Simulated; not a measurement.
# Se6Mg2Ga, Hartree-Fock: a self-consistent calculation at fixed positions

Program: an electronic-structure code (development build), plane waves with its own PAW datasets. The cell is a known structure type with other elements put in, at an estimated volume. It was generated, and needn't be a real material.

## Input

Lengths are in Å, energies in eV and positions fractional. Keys for the starting density, mixing and convergence are left out.

```yaml
crystal:
  lattice:
    - [0.0, 3.711485, 3.711485]
    - [3.711485, 0.0, 3.711485]
    - [3.711485, 3.711485, 0.0]
  atoms:
    - { symbol: Se, position: [0.748, 0.252, 0.252] }
    - { symbol: Se, position: [0.252, 0.748, 0.252] }
    - { symbol: Se, position: [0.252, 0.748, 0.748] }
    - { symbol: Se, position: [0.748, 0.252, 0.748] }
    - { symbol: Se, position: [0.252, 0.252, 0.748] }
    - { symbol: Se, position: [0.748, 0.748, 0.252] }
    - { symbol: Mg, position: [0.25, 0.25, 0.25] }
    - { symbol: Mg, position: [0.75, 0.75, 0.75] }
    - { symbol: Ga, position: [0.0, 0.0, 0.0] }
kpoints:
  mp_grid: { grid: [3, 3, 3], shift: [0, 0, 0] }
magnetization:
  spin_polarized: false
scf:
  occupations: { method: fermi_dirac }
hamiltonian:
  pseudopotentials: { kind: paw }
  xc: hf
basis:
  ecutwfc: 420
```

## Result

The hybrid ran on the mesh above. Its free energy and density were then corrected to a 4×4×4 mesh, by adding the change that a PBE run showed between the two meshes.

- Free energy: -40097.6324 eV per cell, -4455.2925 eV per atom (its zero depends on the PAW datasets)
- Valence electrons: 129
- k-points at the start of the run: 4
- Spin: not polarised

Electrons near each atom are the smooth valence density's integral over a sphere (radii in Å: Se 1.40, Mg 1.40, Ga 1.40). The spheres may overlap, only waves up to 11 Å⁻¹ are summed, and the values aren't ionic charges.

| Atom | Electrons |
|---|---|
| Se 1 | 16.39 |
| Se 2 | 16.39 |
| Se 3 | 16.39 |
| Se 4 | 16.39 |
| Se 5 | 16.39 |
| Se 6 | 16.39 |
| Mg 7 | 9.62 |
| Mg 8 | 9.62 |
| Ga 9 | 17.99 |

Long-wave Fourier components of the smooth valence density, as its integral over the cell times exp(-iG·r), in electrons:

| h k l | d, Å | Re | Im |
|---|---|---|---|
| 0 1 0 | 4.286 | 9.71 | 0.00 |
| 1 0 0 | 4.286 | 9.71 | 0.00 |
| 0 0 1 | 4.286 | 9.71 | 0.00 |
| 1 1 1 | 4.286 | 9.71 | 0.00 |
| 0 1 1 | 3.712 | 19.2 | 0.00 |
| 1 0 1 | 3.712 | 19.2 | 0.00 |
| 1 1 0 | 3.712 | 19.2 | 0.00 |
| 1 -1 0 | 2.624 | 1.72 | 0.00 |
| 0 1 -1 | 2.624 | 1.72 | 0.00 |
| 1 0 -1 | 2.624 | 1.72 | 0.00 |
| 1 1 2 | 2.624 | 1.72 | 0.00 |
| 1 2 1 | 2.624 | 1.72 | 0.00 |
| 2 1 1 | 2.624 | 1.72 | 0.00 |
| 0 2 1 | 2.238 | 7.88 | 0.00 |

This state isn't known to be the ground state.
